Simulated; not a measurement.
# Si3Ag3Dy3, PBE: a self-consistent calculation at fixed positions

Program: an electronic-structure code (development build), plane waves with its own PAW datasets. The cell is a known structure type with other elements put in, then strained and with its atoms displaced. It was generated, and needn't be a real material.

## Input

Lengths are in Å, energies in eV and positions fractional. Keys for the starting density, mixing and convergence are left out.

```yaml
crystal:
  lattice:
    - [3.35811, 5.860932, 0.00263]
    - [-3.408658, 5.890115, -0.068559]
    - [0.042039, -0.022478, 4.017708]
  atoms:
    - { symbol: Si, position: [0.993096, 0.99107, 0.019371] }
    - { symbol: Ag, position: [0.256882, 0.75659, 0.487588] }
    - { symbol: Ag, position: [0.738579, 0.995859, 0.508799] }
    - { symbol: Ag, position: [0.995251, 0.257455, 0.500138] }
    - { symbol: Dy, position: [0.571294, 0.42342, 0.006642] }
    - { symbol: Dy, position: [0.42975, 0.000835, 0.001909] }
    - { symbol: Dy, position: [0.011371, 0.575373, 0.004614] }
    - { symbol: Si, position: [0.338463, 0.332402, 0.506746] }
    - { symbol: Si, position: [0.669826, 0.660179, 0.520545] }
kpoints:
  mp_grid: { grid: [3, 3, 5], shift: [0.5, 0.0, 0.0] }
magnetization:
  spin_polarized: false
scf:
  occupations: { method: fermi_dirac }
  lower_state_search: "off"
hamiltonian:
  pseudopotentials: { kind: paw }
  xc: pbe
basis:
  ecutwfc: 420
```

## Result

- Free energy: -56487.9122 eV per cell, -6276.4347 eV per atom (its zero depends on the PAW datasets)
- Energy extrapolated to zero smearing: -56486.8067 eV per cell
- Valence electrons: 129
- k-points at the start of the run: 23
- Spin: not polarised

Electrons near each atom are the smooth valence density's integral over a sphere (radii in Å: Si 1.40, Ag 1.40, Dy 1.40). The spheres may overlap, only waves up to 11 Å⁻¹ are summed, and the values aren't ionic charges.

| Atom | Electrons |
|---|---|
| Si 1 | 3.48 |
| Ag 2 | 18.35 |
| Ag 3 | 18.38 |
| Ag 4 | 18.31 |
| Dy 5 | 18.08 |
| Dy 6 | 18.07 |
| Dy 7 | 18.08 |
| Si 8 | 3.64 |
| Si 9 | 3.64 |

Long-wave Fourier components of the smooth valence density, as its integral over the cell times exp(-iG·r), in electrons:

| h k l | d, Å | Re | Im |
|---|---|---|---|
| 0 1 0 | 5.885 | 3.18 | 0.32 |
| 1 1 0 | 5.875 | 1.74 | 1.04 |
| 1 0 0 | 5.842 | 0.84 | -0.46 |
| 0 0 1 | 4.017 | -1.50 | -1.47 |
| 1 2 0 | 3.402 | -26.3 | 4.10 |
| 1 -1 0 | 3.383 | -27.5 | 4.80 |
| 2 1 0 | 3.377 | -25.4 | -5.35 |
| 0 1 -1 | 3.355 | -22.0 | -1.42 |
| 1 1 -1 | 3.333 | -18.9 | 4.65 |
| 1 0 1 | 3.329 | -21.8 | -1.29 |
| 1 1 1 | 3.299 | -19.9 | 1.60 |
| 1 0 -1 | 3.291 | -18.2 | -1.21 |
| 0 1 1 | 3.282 | -20.1 | 0.74 |
| 0 2 0 | 2.942 | 14.5 | 2.92 |

This state isn't known to be the ground state.
